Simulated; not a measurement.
# Bi2Fe2O6, r2SCAN: a self-consistent calculation at fixed positions

Program: an electronic-structure code (development build), plane waves with its own PAW datasets. The cell is a slab in vacuum. It was generated, and needn't be a real material.

## Input

Lengths are in Å, energies in eV and positions fractional. Keys for the starting density, mixing and convergence are left out.

```yaml
crystal:
  lattice:
    - [5.718614, 0.0, 0.0]
    - [3.106256, -4.785055, 0.0]
    - [0.0, 0.0, 20.84486826]
  atoms:
    - { symbol: Bi, position: [0.874493, 0.859052, 0.47819451] }
    - { symbol: Bi, position: [0.241279, 0.148761, 0.59222578] }
    - { symbol: Fe, position: [0.218711, 0.186459, 0.40777423] }
    - { symbol: Fe, position: [0.540808, 0.50659, 0.50704808] }
    - { symbol: O, position: [0.404389, 0.298822, 0.44409896] }
    - { symbol: O, position: [0.316139, 0.883233, 0.44415532] }
    - { symbol: O, position: [0.85897, 0.394192, 0.4429036] }
    - { symbol: O, position: [0.771423, 0.167386, 0.5593517] }
    - { symbol: O, position: [0.644937, 0.778356, 0.55347665] }
    - { symbol: O, position: [0.158498, 0.64038, 0.55566046] }
kpoints:
  mp_grid: { grid: [4, 4, 1], shift: [0.0, 0.0, 0.0] }
magnetization:
  spin_polarized: false
scf:
  occupations: { method: fermi_dirac }
  lower_state_search: "off"
hamiltonian:
  pseudopotentials: { kind: paw }
  xc: r2scan
efield:
  axis: 3
  dipole_correction: true
basis:
  ecutwfc: 500
```

## Result

- Free energy: -37194.1819 eV per cell, -3719.4182 eV per atom (its zero depends on the PAW datasets)
- Energy extrapolated to zero smearing: -37194.0324 eV per cell
- Valence electrons: 98
- k-points at the start of the run: 10
- Spin: not polarised

Electrons near each atom are the smooth valence density's integral over a sphere (radii in Å: Bi 1.40, Fe 1.40, O 0.95). The spheres may overlap, only waves up to 11 Å⁻¹ are summed, and the values aren't ionic charges.

| Atom | Electrons |
|---|---|
| Bi 1 | 12.64 |
| Bi 2 | 12.42 |
| Fe 3 | 16.98 |
| Fe 4 | 15.54 |
| O 5 | 5.67 |
| O 6 | 5.65 |
| O 7 | 5.55 |
| O 8 | 5.54 |
| O 9 | 5.57 |
| O 10 | 5.55 |

Long-wave Fourier components of the smooth valence density, as its integral over the cell times exp(-iG·r), in electrons:

| h k l | d, Å | Re | Im |
|---|---|---|---|
| 0 0 1 | 20.845 | -89.7 | -1.96 |
| 0 0 2 | 10.422 | 67.6 | 3.73 |
| 0 0 3 | 6.948 | -38.7 | -4.99 |
| 0 0 4 | 5.211 | 11.4 | 5.28 |
| 1 1 0 | 5.019 | -6.03 | -8.37 |
| 1 1 1 | 4.880 | 0.60 | 9.03 |
| 1 1 -1 | 4.880 | 5.21 | 3.00 |
| 1 0 0 | 4.797 | -5.02 | -11.6 |
| 0 1 0 | 4.785 | 3.45 | -12.3 |
| 1 0 1 | 4.674 | 1.98 | 6.39 |
| 1 0 -1 | 4.674 | 8.94 | 9.21 |
| 0 1 1 | 4.664 | -5.57 | 8.69 |
| 0 1 -1 | 4.664 | 2.58 | 8.81 |
| 1 1 2 | 4.522 | 9.24 | -5.39 |

This state isn't known to be the ground state.
